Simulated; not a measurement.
# O3BaZr2F3Co, PBE: a self-consistent calculation at fixed positions

Program: an electronic-structure code (development build), plane waves with its own PAW datasets. The cell is a stack of two films. It was generated, and needn't be a real material.

## Input

Lengths are in Å, energies in eV and positions fractional. Keys for the starting density, mixing and convergence are left out.

```yaml
crystal:
  lattice:
    - [4.012452, -0.047123, -0.006324]
    - [-0.056271, 4.710881, 0.093392]
    - [-0.012436, 0.153807, 7.93607]
  atoms:
    - { symbol: O, position: [0.002524, 0.013534, 0.124101], spin: 0.0 }
    - { symbol: O, position: [0.508972, 0.029825, 0.381548], spin: 0.0 }
    - { symbol: O, position: [0.991845, 0.512195, 0.382037], spin: 0.0 }
    - { symbol: Ba, position: [0.453527, 0.562166, 0.127195], spin: 0.0 }
    - { symbol: Zr, position: [0.009842, 0.0219, 0.394822], spin: 0.0 }
    - { symbol: Zr, position: [0.147519, 0.289094, 0.81763], spin: 0.0 }
    - { symbol: F, position: [0.708548, 0.537585, 0.642406], spin: 0.0 }
    - { symbol: F, position: [0.603366, 0.038816, 0.684977], spin: 0.0 }
    - { symbol: F, position: [0.165903, 0.811757, 0.845226], spin: 0.0 }
    - { symbol: Co, position: [0.70753, 0.809838, 0.804565], spin: 3.0 }
kpoints:
  mp_grid: { grid: [5, 4, 3], shift: [0.0, 0.5, 0.0] }
magnetization:
  spin_polarized: true
scf:
  occupations: { method: gaussian, width: 0.032 }
hamiltonian:
  pseudopotentials: { kind: paw }
  xc: pbe
basis:
  ecutwfc: 420
```

## Result

- Free energy: -23570.5043 eV per cell, -2357.0504 eV per atom (its zero depends on the PAW datasets)
- Energy extrapolated to zero smearing: -23570.5035 eV per cell
- Valence electrons: 90
- k-points at the start of the run: 30
- Spin: collinear
- Total spin moment of the cell: about 0.0 μB

Electrons near each atom are the smooth valence density's integral over a sphere (radii in Å: O 0.95, Ba 1.40, Zr 1.40, F 0.96, Co 1.39). The spheres may overlap, only waves up to 11 Å⁻¹ are summed, and the values aren't ionic charges. The spin moments are the program's own, from other spheres that don't overlap.

| Atom | Electrons | Spin moment, μB |
|---|---|---|
| O 1 | 5.54 | 0.01 |
| O 2 | 5.75 | 0.00 |
| O 3 | 5.55 | -0.01 |
| Ba 4 | 7.41 | -0.06 |
| Zr 5 | 10.14 | -0.01 |
| Zr 6 | 9.85 | -0.61 |
| F 7 | 6.69 | 0.04 |
| F 8 | 7.09 | 0.05 |
| F 9 | 6.78 | 0.03 |
| Co 10 | 19.04 | 1.21 |

Long-wave Fourier components of the smooth valence density, as its integral over the cell times exp(-iG·r), in electrons:

| h k l | d, Å | Re | Im |
|---|---|---|---|
| 0 0 1 | 7.931 | -0.34 | 17.3 |
| 0 1 0 | 4.707 | 13.7 | 11.3 |
| 0 1 1 | 4.119 | -11.8 | 7.63 |
| 1 0 0 | 4.012 | 5.16 | 10.4 |
| 0 1 -1 | 3.980 | 8.07 | 5.45 |
| 0 0 2 | 3.966 | -20.8 | 17.4 |
| 1 0 -1 | 3.583 | 11.8 | 0.48 |
| 1 0 1 | 3.576 | -11.6 | -14.0 |
| 0 1 2 | 3.093 | -9.68 | 2.80 |
| 1 -1 0 | 3.089 | 12.5 | 7.23 |
| 1 1 0 | 3.018 | -11.1 | -2.20 |
| 0 1 -2 | 2.976 | 0.85 | -15.8 |
| 1 -1 -1 | 2.906 | 14.9 | 1.19 |
| 1 -1 1 | 2.852 | 5.66 | 11.2 |

This state isn't known to be the ground state.
